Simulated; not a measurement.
# Au4Ba4, LDA: a self-consistent calculation at fixed positions

Program: an electronic-structure code (development build), plane waves with its own PAW datasets. The cell is a known structure type with other elements put in, at an estimated volume. It was generated, and needn't be a real material.

## Input

Lengths are in Å, energies in eV and positions fractional. Keys for the starting density, mixing and convergence are left out.

```yaml
crystal:
  lattice:
    - [7.399806, 0.0, 0.0]
    - [0.0, 7.249427, 0.0]
    - [0.0, 0.0, 3.957282]
  atoms:
    - { symbol: Au, position: [0.184, 0.01, 0.25] }
    - { symbol: Au, position: [0.816, 0.99, 0.75] }
    - { symbol: Au, position: [0.684, 0.49, 0.75] }
    - { symbol: Au, position: [0.316, 0.51, 0.25] }
    - { symbol: Ba, position: [0.59, 0.195, 0.25] }
    - { symbol: Ba, position: [0.41, 0.805, 0.75] }
    - { symbol: Ba, position: [0.09, 0.305, 0.75] }
    - { symbol: Ba, position: [0.91, 0.695, 0.25] }
kpoints:
  mp_grid: { grid: [3, 3, 5], shift: [0.0, 0.5, 0.0] }
magnetization:
  spin_polarized: false
scf:
  occupations: { method: cold, width: 0.0399 }
  lower_state_search: "off"
hamiltonian:
  pseudopotentials: { kind: paw }
  xc: lda
basis:
  ecutwfc: 420
```

## Result

- Free energy: -74581.2292 eV per cell, -9322.6536 eV per atom (its zero depends on the PAW datasets)
- Energy extrapolated to zero smearing: -74581.2284 eV per cell
- Valence electrons: 116
- k-points at the start of the run: 12
- Spin: not polarised

Electrons near each atom are the smooth valence density's integral over a sphere (radii in Å: Au 1.40, Ba 1.40). The spheres may overlap, only waves up to 11 Å⁻¹ are summed, and the values aren't ionic charges.

| Atom | Electrons |
|---|---|
| Au 1 | 17.97 |
| Au 2 | 17.97 |
| Au 3 | 17.97 |
| Au 4 | 17.97 |
| Ba 5 | 7.53 |
| Ba 6 | 7.53 |
| Ba 7 | 7.53 |
| Ba 8 | 7.53 |

Long-wave Fourier components of the smooth valence density, as its integral over the cell times exp(-iG·r), in electrons:

| h k l | d, Å | Re | Im |
|---|---|---|---|
| 1 1 0 | 5.178 | 18.2 | 0.00 |
| 1 -1 0 | 5.178 | 18.2 | 0.00 |
| 2 0 0 | 3.700 | -29.3 | 0.00 |
| 0 2 0 | 3.625 | 39.7 | 0.00 |
| 1 0 1 | 3.490 | -39.1 | 0.00 |
| 1 0 -1 | 3.490 | 39.1 | 0.00 |
| 2 1 0 | 3.296 | -16.0 | 0.00 |
| 2 -1 0 | 3.296 | 16.0 | 0.00 |
| 1 2 0 | 3.255 | -0.38 | 0.00 |
| 1 -2 0 | 3.255 | 0.38 | 0.00 |
| 1 1 1 | 3.144 | 10.7 | 0.00 |
| 1 1 -1 | 3.144 | -10.7 | 0.00 |
| 1 -1 1 | 3.144 | -10.7 | 0.00 |
| 1 -1 -1 | 3.144 | 10.7 | 0.00 |

This state isn't known to be the ground state.
